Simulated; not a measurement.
# Pb2I2F2, HSE06: a self-consistent calculation at fixed positions

Program: an electronic-structure code (development build), plane waves with its own PAW datasets. The cell is strained, with displaced atoms. It was generated, and needn't be a real material.

## Input

Lengths are in Å, energies in eV and positions fractional. Keys for the starting density, mixing and convergence are left out.

```yaml
crystal:
  lattice:
    - [4.23289, 0.009794, 0.001655]
    - [0.009794, 4.256811, -0.023499]
    - [0.003436, -0.048801, 8.887528]
  atoms:
    - { symbol: Pb, position: [0.233673, 0.272667, 0.155013] }
    - { symbol: Pb, position: [0.704119, 0.746175, 0.842967] }
    - { symbol: I, position: [0.27871, 0.264576, 0.673803] }
    - { symbol: I, position: [0.807066, 0.778283, 0.321029] }
    - { symbol: F, position: [0.775877, 0.261146, 0.986229] }
    - { symbol: F, position: [0.187818, 0.742618, 0.995011] }
kpoints:
  mp_grid: { grid: [3, 3, 1], shift: [0, 0, 0] }
magnetization:
  spin_polarized: false
scf:
  occupations: { method: fermi_dirac }
hamiltonian:
  pseudopotentials: { kind: paw }
  xc: hse06
basis:
  ecutwfc: 420
```

## Result

The hybrid ran on the mesh above. Its free energy and density were then corrected to a 4×4×2 mesh, by adding the change that a PBE run showed between the two meshes.

- Free energy: -40474.6124 eV per cell, -6745.7687 eV per atom (its zero depends on the PAW datasets)
- Valence electrons: 76
- k-points at the start of the run: 5
- Spin: not polarised

Electrons near each atom are the smooth valence density's integral over a sphere (radii in Å: Pb 1.40, I 1.40, F 0.96). The spheres may overlap, only waves up to 11 Å⁻¹ are summed, and the values aren't ionic charges.

| Atom | Electrons |
|---|---|
| Pb 1 | 11.74 |
| Pb 2 | 11.76 |
| I 3 | 15.13 |
| I 4 | 15.12 |
| F 5 | 6.73 |
| F 6 | 6.73 |

Long-wave Fourier components of the smooth valence density, as its integral over the cell times exp(-iG·r), in electrons:

| h k l | d, Å | Re | Im |
|---|---|---|---|
| 0 0 1 | 8.887 | 13.6 | 0.70 |
| 0 0 2 | 4.444 | -10.9 | 0.86 |
| 0 1 0 | 4.257 | -1.24 | -0.06 |
| 1 0 0 | 4.233 | 3.83 | -0.58 |
| 0 1 -1 | 3.856 | -8.80 | 2.50 |
| 1 0 1 | 3.823 | 7.32 | -7.86 |
| 0 1 1 | 3.823 | 4.86 | -1.69 |
| 1 0 -1 | 3.820 | -4.16 | 9.25 |
| 0 1 -2 | 3.091 | 29.1 | -3.56 |
| 1 0 2 | 3.066 | -27.7 | 1.95 |
| 1 0 -2 | 3.064 | 32.5 | -1.97 |
| 0 1 2 | 3.057 | -30.4 | 2.35 |
| 1 1 0 | 3.008 | -22.6 | 7.03 |
| 1 -1 0 | 2.994 | 23.6 | -0.37 |

This state isn't known to be the ground state.
